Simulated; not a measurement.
# Cl5Sc2, PBE: a self-consistent calculation at fixed positions

Program: an electronic-structure code (development build), plane waves with its own PAW datasets. The cell is a crystal's, with a point defect. It was generated, and needn't be a real material.

## Input

Lengths are in Å, energies in eV and positions fractional. Keys for the starting density, mixing and convergence are left out.

```yaml
crystal:
  lattice:
    - [3.137271, 5.468598, 0.004775]
    - [-3.193158, 5.500864, -0.004842]
    - [0.027557, -3.656523, 5.946848]
  atoms:
    - { symbol: Cl, position: [0.143372, 0.375616, 0.219772] }
    - { symbol: Cl, position: [0.452667, 0.754057, 0.268367] }
    - { symbol: Cl, position: [0.891974, 0.580555, 0.731539] }
    - { symbol: Cl, position: [0.225144, 0.969049, 0.741401] }
    - { symbol: Cl, position: [0.579018, 0.296871, 0.801439] }
    - { symbol: Sc, position: [0.339661, 0.337242, 0.004169] }
    - { symbol: Sc, position: [0.616574, 0.675243, 0.956915] }
kpoints:
  mp_grid: { grid: [4, 4, 3], shift: [0.5, 0.5, 0.5] }
magnetization:
  spin_polarized: false
scf:
  occupations: { method: fermi_dirac }
  lower_state_search: "off"
hamiltonian:
  pseudopotentials: { kind: paw }
  xc: pbe
basis:
  ecutwfc: 420
```

## Result

- Free energy: -9681.2320 eV per cell, -1383.0331 eV per atom (its zero depends on the PAW datasets)
- Energy extrapolated to zero smearing: -9681.1541 eV per cell
- Valence electrons: 57
- k-points at the start of the run: 24
- Spin: not polarised

Electrons near each atom are the smooth valence density's integral over a sphere (radii in Å: Cl 1.28, Sc 1.40). The spheres may overlap, only waves up to 11 Å⁻¹ are summed, and the values aren't ionic charges.

| Atom | Electrons |
|---|---|
| Cl 1 | 6.28 |
| Cl 2 | 6.21 |
| Cl 3 | 6.20 |
| Cl 4 | 6.25 |
| Cl 5 | 6.36 |
| Sc 6 | 9.76 |
| Sc 7 | 9.59 |

Long-wave Fourier components of the smooth valence density, as its integral over the cell times exp(-iG·r), in electrons:

| h k l | d, Å | Re | Im |
|---|---|---|---|
| 0 0 1 | 5.947 | 19.1 | 7.92 |
| 0 1 0 | 5.258 | -13.3 | 0.47 |
| 1 1 -1 | 5.242 | -5.61 | -1.57 |
| 1 0 0 | 5.224 | -12.6 | -7.10 |
| 0 1 -1 | 4.691 | -9.53 | -5.12 |
| 1 1 0 | 4.672 | -9.32 | -7.34 |
| 1 0 -1 | 4.651 | -3.27 | -2.48 |
| 0 1 1 | 3.462 | -7.04 | -1.21 |
| 1 1 -2 | 3.460 | -4.13 | 2.66 |
| 1 0 1 | 3.458 | -15.8 | -0.95 |
| 1 2 -1 | 3.180 | 2.37 | -1.73 |
| 1 -1 0 | 3.165 | 9.64 | -1.38 |
| 2 1 -1 | 3.152 | -0.01 | 7.22 |
| 0 1 -2 | 2.998 | -0.66 | -0.82 |

This state isn't known to be the ground state.
